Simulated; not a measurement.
# Eu4Pd4Ge4, PBE: a self-consistent calculation at fixed positions

Program: an electronic-structure code (development build), plane waves with its own PAW datasets. The cell is strained, with displaced atoms. It was generated, and needn't be a real material.

## Input

Lengths are in Å, energies in eV and positions fractional. Keys for the starting density, mixing and convergence are left out.

```yaml
crystal:
  lattice:
    - [5.976534, -0.013746, -0.052664]
    - [-0.013646, 6.00366, 0.043451]
    - [-2.448995, 0.055182, 6.891889]
  atoms:
    - { symbol: Eu, position: [0.321003, 0.134456, 0.134917] }
    - { symbol: Eu, position: [0.139171, 0.643524, 0.352657] }
    - { symbol: Eu, position: [0.63612, 0.892979, 0.881404] }
    - { symbol: Eu, position: [0.824176, 0.361924, 0.609869] }
    - { symbol: Pd, position: [0.922431, 0.121388, 0.338308] }
    - { symbol: Pd, position: [0.550013, 0.595637, 0.177932] }
    - { symbol: Pd, position: [0.070303, 0.902159, 0.671956] }
    - { symbol: Pd, position: [0.422049, 0.415746, 0.803543] }
    - { symbol: Ge, position: [0.375598, 0.151345, 0.593044] }
    - { symbol: Ge, position: [0.175682, 0.623069, 0.957918] }
    - { symbol: Ge, position: [0.686335, 0.880949, 0.490623] }
    - { symbol: Ge, position: [0.815124, 0.371578, 0.016054] }
kpoints:
  mp_grid: { grid: [3, 3, 3], shift: [0.0, 0.0, 0.5] }
magnetization:
  spin_polarized: false
scf:
  occupations: { method: fermi_dirac }
  lower_state_search: "off"
hamiltonian:
  pseudopotentials: { kind: paw }
  xc: pbe
basis:
  ecutwfc: 420
```

## Result

- Free energy: -80118.3357 eV per cell, -6676.5280 eV per atom (its zero depends on the PAW datasets)
- Energy extrapolated to zero smearing: -80116.6514 eV per cell
- Valence electrons: 196
- k-points at the start of the run: 14
- Spin: not polarised

Electrons near each atom are the smooth valence density's integral over a sphere (radii in Å: Eu 1.40, Pd 1.40, Ge 1.40). The spheres may overlap, only waves up to 11 Å⁻¹ are summed, and the values aren't ionic charges.

| Atom | Electrons |
|---|---|
| Eu 1 | 14.77 |
| Eu 2 | 14.76 |
| Eu 3 | 14.86 |
| Eu 4 | 14.85 |
| Pd 5 | 17.42 |
| Pd 6 | 17.48 |
| Pd 7 | 17.59 |
| Pd 8 | 17.68 |
| Ge 9 | 13.44 |
| Ge 10 | 13.30 |
| Ge 11 | 13.29 |
| Ge 12 | 13.16 |

Long-wave Fourier components of the smooth valence density, as its integral over the cell times exp(-iG·r), in electrons:

| h k l | d, Å | Re | Im |
|---|---|---|---|
| 0 0 1 | 6.870 | -1.80 | 6.24 |
| 0 1 0 | 6.003 | -0.97 | -4.34 |
| 1 0 0 | 5.614 | -3.81 | 0.83 |
| 1 0 -1 | 5.335 | -23.4 | -0.89 |
| 0 1 1 | 4.553 | -24.3 | 6.97 |
| 0 1 -1 | 4.488 | -29.7 | -0.85 |
| 1 1 0 | 4.101 | 13.7 | 5.87 |
| 1 -1 0 | 4.099 | 3.82 | 1.60 |
| 1 -1 -1 | 4.009 | -18.9 | 1.69 |
| 1 1 -1 | 3.967 | 16.9 | -1.87 |
| 1 0 1 | 3.760 | -17.6 | -13.3 |
| 1 0 -2 | 3.516 | 9.99 | 6.28 |
| 0 0 2 | 3.435 | 1.22 | -6.72 |
| 1 1 1 | 3.199 | -17.3 | -7.97 |

This state isn't known to be the ground state.
